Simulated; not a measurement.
# Zr2Pd6Si6, a composed functional: a self-consistent calculation at fixed positions

Program: an electronic-structure code (development build), plane waves with its own PAW datasets. The cell is disordered. It was generated, and needn't be a real material.

## Input

Lengths are in Å, energies in eV and positions fractional. Keys for the starting density, mixing and convergence are left out.

```yaml
crystal:
  lattice:
    - [5.043299, -0.1013, 0.966697]
    - [0.278212, 6.466299, -0.484051]
    - [-0.522599, 0.275918, 6.446703]
  atoms:
    - { symbol: Zr, position: [0.445686, 0.729903, 0.634068] }
    - { symbol: Zr, position: [0.242255, 0.135105, 0.520053] }
    - { symbol: Pd, position: [0.824726, 0.716991, 0.29561] }
    - { symbol: Pd, position: [0.490644, 0.101867, 0.958933] }
    - { symbol: Pd, position: [0.694956, 0.349526, 0.554426] }
    - { symbol: Pd, position: [0.361486, 0.819603, 0.219817] }
    - { symbol: Pd, position: [0.993504, 0.126577, 0.937118] }
    - { symbol: Pd, position: [0.93114, 0.826444, 0.693233] }
    - { symbol: Si, position: [0.041929, 0.405388, 0.168863] }
    - { symbol: Si, position: [0.378094, 0.532317, 0.973728] }
    - { symbol: Si, position: [0.592505, 0.371852, 0.201904] }
    - { symbol: Si, position: [0.851937, 0.084133, 0.298762] }
    - { symbol: Si, position: [0.991892, 0.480782, 0.838978] }
    - { symbol: Si, position: [0.099576, 0.513539, 0.484978] }
kpoints:
  mp_grid: { grid: [4, 3, 3], shift: [0.5, 0.0, 0.5] }
magnetization:
  spin_polarized: false
scf:
  occupations: { method: gaussian, width: 0.0136 }
  lower_state_search: "off"
hamiltonian:
  pseudopotentials: { kind: paw }
  xc: { exchange: { b88: 0.68, pbe: 0.32 }, correlation: lda }
basis:
  ecutwfc: 420
```

## Result

- Free energy: -54603.8082 eV per cell, -3900.2720 eV per atom (its zero depends on the PAW datasets)
- Energy extrapolated to zero smearing: -54603.8080 eV per cell
- Valence electrons: 156
- k-points at the start of the run: 18
- Spin: not polarised

Electrons near each atom are the smooth valence density's integral over a sphere (radii in Å: Zr 1.40, Pd 1.40, Si 1.40). The spheres may overlap, only waves up to 11 Å⁻¹ are summed, and the values aren't ionic charges.

| Atom | Electrons |
|---|---|
| Zr 1 | 10.32 |
| Zr 2 | 10.25 |
| Pd 3 | 17.71 |
| Pd 4 | 17.46 |
| Pd 5 | 17.70 |
| Pd 6 | 17.50 |
| Pd 7 | 17.76 |
| Pd 8 | 17.63 |
| Si 9 | 4.48 |
| Si 10 | 4.02 |
| Si 11 | 3.97 |
| Si 12 | 3.82 |
| Si 13 | 3.92 |
| Si 14 | 4.27 |

Long-wave Fourier components of the smooth valence density, as its integral over the cell times exp(-iG·r), in electrons:

| h k l | d, Å | Re | Im |
|---|---|---|---|
| 0 1 0 | 6.486 | 20.3 | 8.06 |
| 0 0 1 | 6.432 | -5.36 | 2.64 |
| 1 0 0 | 5.106 | 2.39 | 9.88 |
| 0 1 -1 | 4.652 | 4.95 | -19.5 |
| 0 1 1 | 4.486 | 36.5 | -6.62 |
| 1 0 1 | 4.227 | -4.85 | -1.75 |
| 1 1 0 | 4.036 | 3.04 | -10.7 |
| 1 -1 0 | 3.988 | 0.38 | -16.6 |
| 1 0 -1 | 3.805 | 1.96 | -20.4 |
| 1 -1 1 | 3.564 | -5.80 | 26.4 |
| 1 1 1 | 3.519 | -17.4 | 14.3 |
| 1 1 -1 | 3.326 | 6.30 | -8.84 |
| 0 2 0 | 3.243 | -29.0 | -4.94 |
| 1 -1 -1 | 3.239 | -7.92 | 6.52 |

This state isn't known to be the ground state.
